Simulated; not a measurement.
# Cs2Y2Zn2Te6, a composed functional: a self-consistent calculation at fixed positions

Program: an electronic-structure code (development build), plane waves with its own PAW datasets. The cell is strained, with displaced atoms. It was generated, and needn't be a real material.

## Input

Lengths are in Å, energies in eV and positions fractional. Keys for the starting density, mixing and convergence are left out.

```yaml
crystal:
  lattice:
    - [4.309578, -0.066196, 0.02122]
    - [2.280888, -8.360496, 0.12292]
    - [-0.056166, 0.156054, -11.500741]
  atoms:
    - { symbol: Cs, position: [0.736864, 0.507838, 0.749348] }
    - { symbol: Cs, position: [0.249446, 0.50153, 0.239965] }
    - { symbol: "Y", position: [0.991996, 0.015286, 0.999589] }
    - { symbol: "Y", position: [0.998759, 0.010915, 0.495251] }
    - { symbol: Zn, position: [0.418751, 0.098032, 0.736499] }
    - { symbol: Zn, position: [0.501726, 0.931577, 0.240194] }
    - { symbol: Te, position: [0.373862, 0.23041, 0.942721] }
    - { symbol: Te, position: [0.642551, 0.756692, 0.448867] }
    - { symbol: Te, position: [0.610282, 0.750249, 0.055995] }
    - { symbol: Te, position: [0.395392, 0.224649, 0.561469] }
    - { symbol: Te, position: [0.05342, 0.867727, 0.739293] }
    - { symbol: Te, position: [0.921393, 0.122258, 0.253491] }
kpoints:
  mp_grid: { grid: [4, 2, 2], shift: [0.0, 0.5, 0.5] }
magnetization:
  spin_polarized: false
scf:
  occupations: { method: gaussian, width: 0.0948 }
  lower_state_search: "off"
hamiltonian:
  pseudopotentials: { kind: paw }
  xc: { exchange: r2scan, correlation: pbesol }
basis:
  ecutwfc: 500
```

## Result

- Free energy: -67827.9181 eV per cell, -5652.3265 eV per atom (its zero depends on the PAW datasets)
- Energy extrapolated to zero smearing: -67827.9181 eV per cell
- Valence electrons: 160
- k-points at the start of the run: 8
- Spin: not polarised

Electrons near each atom are the smooth valence density's integral over a sphere (radii in Å: Cs 1.40, Y 1.40, Zn 1.40, Te 1.40). The spheres may overlap, only waves up to 11 Å⁻¹ are summed, and the values aren't ionic charges.

| Atom | Electrons |
|---|---|
| Cs 1 | 6.70 |
| Cs 2 | 6.70 |
| Y 3 | 8.78 |
| Y 4 | 8.85 |
| Zn 5 | 11.38 |
| Zn 6 | 11.22 |
| Te 7 | 14.34 |
| Te 8 | 14.22 |
| Te 9 | 14.25 |
| Te 10 | 14.43 |
| Te 11 | 14.21 |
| Te 12 | 14.32 |

Long-wave Fourier components of the smooth valence density, as its integral over the cell times exp(-iG·r), in electrons:

| h k l | d, Å | Re | Im |
|---|---|---|---|
| 0 0 1 | 11.497 | -1.18 | 0.75 |
| 0 1 0 | 8.322 | 49.1 | -1.85 |
| 0 1 -1 | 6.829 | -12.4 | 0.32 |
| 0 1 1 | 6.657 | 7.47 | -0.87 |
| 0 0 2 | 5.749 | -2.36 | -5.81 |
| 0 1 -2 | 4.790 | -6.91 | 3.02 |
| 0 1 2 | 4.672 | -4.38 | -1.20 |
| 1 1 0 | 4.202 | -17.9 | -2.05 |
| 0 2 0 | 4.161 | -14.4 | -10.2 |
| 1 0 0 | 4.140 | -17.3 | -1.40 |
| 1 1 -1 | 3.966 | 15.6 | -0.14 |
| 0 2 -1 | 3.947 | 4.02 | 5.29 |
| 1 1 1 | 3.926 | -14.6 | -5.48 |
| 1 0 -1 | 3.898 | -17.3 | -2.68 |

This state isn't known to be the ground state.
